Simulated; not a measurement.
# PtSnDy, a composed functional: a self-consistent calculation at fixed positions

Program: an electronic-structure code (development build), plane waves with its own PAW datasets. The cell is a known structure type with other elements put in, at an estimated volume. It was generated, and needn't be a real material.

## Input

Lengths are in Å, energies in eV and positions fractional. Keys for the starting density, mixing and convergence are left out.

```yaml
crystal:
  lattice:
    - [0.0, 3.295099, 3.295099]
    - [3.295099, 0.0, 3.295099]
    - [3.295099, 3.295099, 0.0]
  atoms:
    - { symbol: Pt, position: [0.5, 0.5, 0.5] }
    - { symbol: Sn, position: [0.0, 0.0, 0.0] }
    - { symbol: Dy, position: [0.25, 0.25, 0.25] }
kpoints:
  mp_grid: { grid: [5, 5, 5], shift: [0.0, 0.0, 0.0] }
magnetization:
  spin_polarized: false
scf:
  occupations: { method: fermi_dirac, width: 0.0909 }
  lower_state_search: "off"
hamiltonian:
  pseudopotentials: { kind: paw }
  xc: { exchange: { pbe: 0.89, rpw86: 0.11 }, correlation: pbe }
basis:
  ecutwfc: 420
```

## Result

- Free energy: -29170.7850 eV per cell, -9723.5950 eV per atom (its zero depends on the PAW datasets)
- Energy extrapolated to zero smearing: -29170.4660 eV per cell
- Valence electrons: 52
- k-points at the start of the run: 10
- Spin: not polarised

Electrons near each atom are the smooth valence density's integral over a sphere (radii in Å: Pt 1.40, Sn 1.40, Dy 1.40). The spheres may overlap, only waves up to 11 Å⁻¹ are summed, and the values aren't ionic charges.

| Atom | Electrons |
|---|---|
| Pt 1 | 16.91 |
| Sn 2 | 12.32 |
| Dy 3 | 18.19 |

Long-wave Fourier components of the smooth valence density, as the integral over the cell of the density times exp(-iG·r), in electrons:

| h k l | d, Å | Re | Im |
|---|---|---|---|
| 0 0 1 | 3.805 | -3.35 | -14.6 |
| 0 1 0 | 3.805 | -3.35 | -14.6 |
| 1 0 0 | 3.805 | -3.35 | -14.6 |
| 1 1 1 | 3.805 | -3.35 | 14.6 |
| 0 1 1 | 3.295 | 7.04 | 0.00 |
| 1 0 1 | 3.295 | 7.04 | 0.00 |
| 1 1 0 | 3.295 | 7.04 | 0.00 |
| 0 1 -1 | 2.330 | 24.6 | 0.00 |
| 1 0 -1 | 2.330 | 24.6 | 0.00 |
| 1 1 2 | 2.330 | 24.6 | 0.00 |
| 1 2 1 | 2.330 | 24.6 | 0.00 |
| 1 -1 0 | 2.330 | 24.6 | 0.00 |
| 2 1 1 | 2.330 | 24.6 | 0.00 |
| 0 1 2 | 1.987 | -1.12 | 8.51 |

This state isn't known to be the ground state. Spin polarisation was switched off, and a magnetic state may lie much lower.
